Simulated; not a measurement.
# BaGaHSn, a composed functional: a self-consistent calculation at fixed positions

Program: an electronic-structure code (development build), plane waves with its own PAW datasets. The cell is strained, with displaced atoms. It was generated, and needn't be a real material.

## Input

Lengths are in Å, energies in eV and positions fractional. Keys for the starting density, mixing and convergence are left out.

```yaml
crystal:
  lattice:
    - [4.624021, -0.008275, -0.000856]
    - [-2.319177, 4.058755, -0.014938]
    - [-0.000994, -0.020619, 5.338327]
  atoms:
    - { symbol: Ba, position: [0.973507, 0.939956, 0.997608] }
    - { symbol: Ga, position: [0.629972, 0.344591, 0.527077] }
    - { symbol: H, position: [0.656608, 0.298191, 0.849604] }
    - { symbol: Sn, position: [0.340396, 0.641638, 0.417485] }
kpoints:
  mp_grid: { grid: [3, 3, 2], shift: [0, 0, 0] }
magnetization:
  spin_polarized: false
scf:
  occupations: { method: fermi_dirac }
hamiltonian:
  pseudopotentials: { kind: paw }
  xc:
    exchange: pbe
    correlation: pbe
    exx: { coeff: 0.234, omega: 0.246 }
basis:
  ecutwfc: 420
```

## Result

The hybrid ran on the mesh above. Its free energy and density were then corrected to a 5×5×4 mesh, by adding the change that a PBE run showed between the two meshes.

- Free energy: -15783.1336 eV per cell, -3945.7834 eV per atom (its zero depends on the PAW datasets)
- Valence electrons: 38
- k-points at the start of the run: 10
- Spin: not polarised

Electrons near each atom are the smooth valence density's integral over a sphere (radii in Å: Ba 1.40, Ga 1.40, H 0.66, Sn 1.40). The spheres may overlap, only waves up to 11 Å⁻¹ are summed, and the values aren't ionic charges.

| Atom | Electrons |
|---|---|
| Ba 1 | 7.34 |
| Ga 2 | 12.08 |
| H 3 | 0.66 |
| Sn 4 | 12.37 |

Long-wave Fourier components of the smooth valence density, as its integral over the cell times exp(-iG·r), in electrons:

| h k l | d, Å | Re | Im |
|---|---|---|---|
| 0 0 1 | 5.338 | -13.9 | -2.99 |
| 0 1 0 | 4.054 | -7.69 | 0.44 |
| 1 -1 0 | 4.023 | -1.02 | -2.21 |
| 1 0 0 | 4.011 | -7.95 | 0.56 |
| 0 1 -1 | 3.241 | 8.15 | 1.13 |
| 1 -1 1 | 3.218 | 14.1 | 1.49 |
| 0 1 1 | 3.217 | 18.6 | 4.53 |
| 1 0 -1 | 3.213 | 19.2 | -0.40 |
| 1 -1 -1 | 3.208 | 1.72 | 0.10 |
| 1 0 1 | 3.200 | 8.52 | 1.49 |
| 0 0 2 | 2.669 | 14.1 | 4.12 |
| 1 -2 0 | 2.337 | 15.2 | -0.62 |
| 1 1 0 | 2.330 | 16.1 | 3.03 |
| 2 -1 0 | 2.312 | 15.0 | 2.24 |

This state isn't known to be the ground state.
